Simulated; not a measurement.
# Cs2PdCl3, a composed functional: a self-consistent calculation at fixed positions

Program: an electronic-structure code (development build), plane waves with its own PAW datasets. The cell is a crystal's, with a point defect. It was generated, and needn't be a real material.

## Input

Lengths are in Å, energies in eV and positions fractional. Keys for the starting density, mixing and convergence are left out.

```yaml
crystal:
  lattice:
    - [7.607771, 0.050832, 0.018401]
    - [0.050832, 7.53714, 0.037711]
    - [0.011611, 0.023795, 4.759972]
  atoms:
    - { symbol: Cs, position: [0.994409, 0.513561, 0.504868] }
    - { symbol: Cs, position: [0.50972, 0.013051, 0.500717] }
    - { symbol: Pd, position: [0.003927, 0.00146, 0.996772] }
    - { symbol: Cl, position: [0.792249, 0.206905, 0.987539] }
    - { symbol: Cl, position: [0.77994, 0.782424, 0.012949] }
    - { symbol: Cl, position: [0.222342, 0.776396, 0.996293] }
kpoints:
  mp_grid: { grid: [3, 3, 4], shift: [0.0, 0.0, 0.5] }
magnetization:
  spin_polarized: false
scf:
  occupations: { method: fermi_dirac }
  lower_state_search: "off"
hamiltonian:
  pseudopotentials: { kind: paw }
  xc: { exchange: { pbe: 0.21, b88: 0.79 }, correlation: pbesol }
basis:
  ecutwfc: 420
```

## Result

- Free energy: -21658.5632 eV per cell, -3609.7605 eV per atom (its zero depends on the PAW datasets)
- Energy extrapolated to zero smearing: -21658.4992 eV per cell
- Valence electrons: 57
- k-points at the start of the run: 18
- Spin: not polarised

Electrons near each atom are the smooth valence density's integral over a sphere (radii in Å: Cs 1.40, Pd 1.40, Cl 1.28). The spheres may overlap, only waves up to 11 Å⁻¹ are summed, and the values aren't ionic charges.

| Atom | Electrons |
|---|---|
| Cs 1 | 6.68 |
| Cs 2 | 6.68 |
| Pd 3 | 17.33 |
| Cl 4 | 6.31 |
| Cl 5 | 6.22 |
| Cl 6 | 6.24 |

Long-wave Fourier components of the smooth valence density, as its integral over the cell times exp(-iG·r), in electrons:

| h k l | d, Å | Re | Im |
|---|---|---|---|
| 1 0 0 | 7.607 | 20.8 | 6.54 |
| 0 1 0 | 7.536 | 20.8 | 6.41 |
| 1 1 0 | 5.390 | 9.72 | 2.82 |
| 1 -1 0 | 5.318 | -1.30 | 0.03 |
| 0 0 1 | 4.760 | 20.1 | 0.60 |
| 1 0 1 | 4.044 | 17.0 | 4.33 |
| 0 1 1 | 4.043 | 17.6 | 4.97 |
| 1 0 -1 | 4.026 | 16.7 | 3.42 |
| 0 1 -1 | 4.006 | 16.2 | 4.54 |
| 2 0 0 | 3.804 | 9.66 | 1.53 |
| 0 2 0 | 3.768 | 9.58 | -0.82 |
| 1 1 1 | 3.587 | 26.0 | 1.34 |
| 1 -1 -1 | 3.553 | 17.6 | 1.82 |
| 1 1 -1 | 3.549 | 25.5 | -0.46 |

This state isn't known to be the ground state.
